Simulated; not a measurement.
# InSiTe3, r2SCAN: a self-consistent calculation at fixed positions

Program: an electronic-structure code (development build), plane waves with its own PAW datasets. The cell is strained, with displaced atoms. It was generated, and needn't be a real material.

## Input

Lengths are in Å, energies in eV and positions fractional. Keys for the starting density, mixing and convergence are left out.

```yaml
crystal:
  lattice:
    - [3.545543, 6.103026, 0.080588]
    - [-3.402517, 6.02045, 0.082493]
    - [-0.001922, 0.094944, 7.16422]
  atoms:
    - { symbol: In, position: [0.333242, 0.332946, 0.507151] }
    - { symbol: Si, position: [0.997717, 0.008028, 0.346641] }
    - { symbol: Te, position: [0.000286, 0.64986, 0.227669] }
    - { symbol: Te, position: [0.3382, 0.006727, 0.234048] }
    - { symbol: Te, position: [0.659533, 0.339844, 0.233668] }
kpoints:
  mp_grid: { grid: [3, 3, 3], shift: [0.5, 0.5, 0.0] }
magnetization:
  spin_polarized: false
scf:
  occupations: { method: methfessel_paxton, width: 0.0535 }
  lower_state_search: "off"
hamiltonian:
  pseudopotentials: { kind: paw }
  xc: r2scan
basis:
  ecutwfc: 500
```

## Result

- Free energy: -27233.5757 eV per cell, -5446.7151 eV per atom (its zero depends on the PAW datasets)
- Energy extrapolated to zero smearing: -27233.5746 eV per cell
- Valence electrons: 65
- k-points at the start of the run: 14
- Spin: not polarised

Electrons near each atom are the smooth valence density's integral over a sphere (radii in Å: In 1.40, Si 1.40, Te 1.40). The spheres may overlap, only waves up to 11 Å⁻¹ are summed, and the values aren't ionic charges.

| Atom | Electrons |
|---|---|
| In 1 | 11.31 |
| Si 2 | 3.15 |
| Te 3 | 14.00 |
| Te 4 | 14.04 |
| Te 5 | 14.07 |

Long-wave Fourier components of the smooth valence density, as the integral over the cell of the density times exp(-iG·r), in electrons:

| h k l | d, Å | Re | Im |
|---|---|---|---|
| 0 0 1 | 7.162 | -8.35 | -44.8 |
| 1 0 0 | 6.089 | -3.60 | -9.63 |
| 1 1 0 | 6.059 | -4.81 | 9.24 |
| 0 1 0 | 5.966 | -4.43 | -10.7 |
| 1 1 1 | 4.688 | 2.71 | -8.48 |
| 1 0 1 | 4.668 | 4.54 | 7.38 |
| 0 1 1 | 4.616 | 2.63 | 8.40 |
| 1 0 -1 | 4.611 | 3.86 | 9.80 |
| 1 1 -1 | 4.566 | 4.08 | -7.84 |
| 0 1 -1 | 4.553 | 4.02 | 9.44 |
| 0 0 2 | 3.581 | -23.4 | -6.49 |
| 2 1 0 | 3.528 | -6.27 | 27.3 |
| 1 -1 0 | 3.473 | -5.94 | -27.2 |
| 1 2 0 | 3.456 | -5.18 | -27.4 |

This state isn't known to be the ground state.
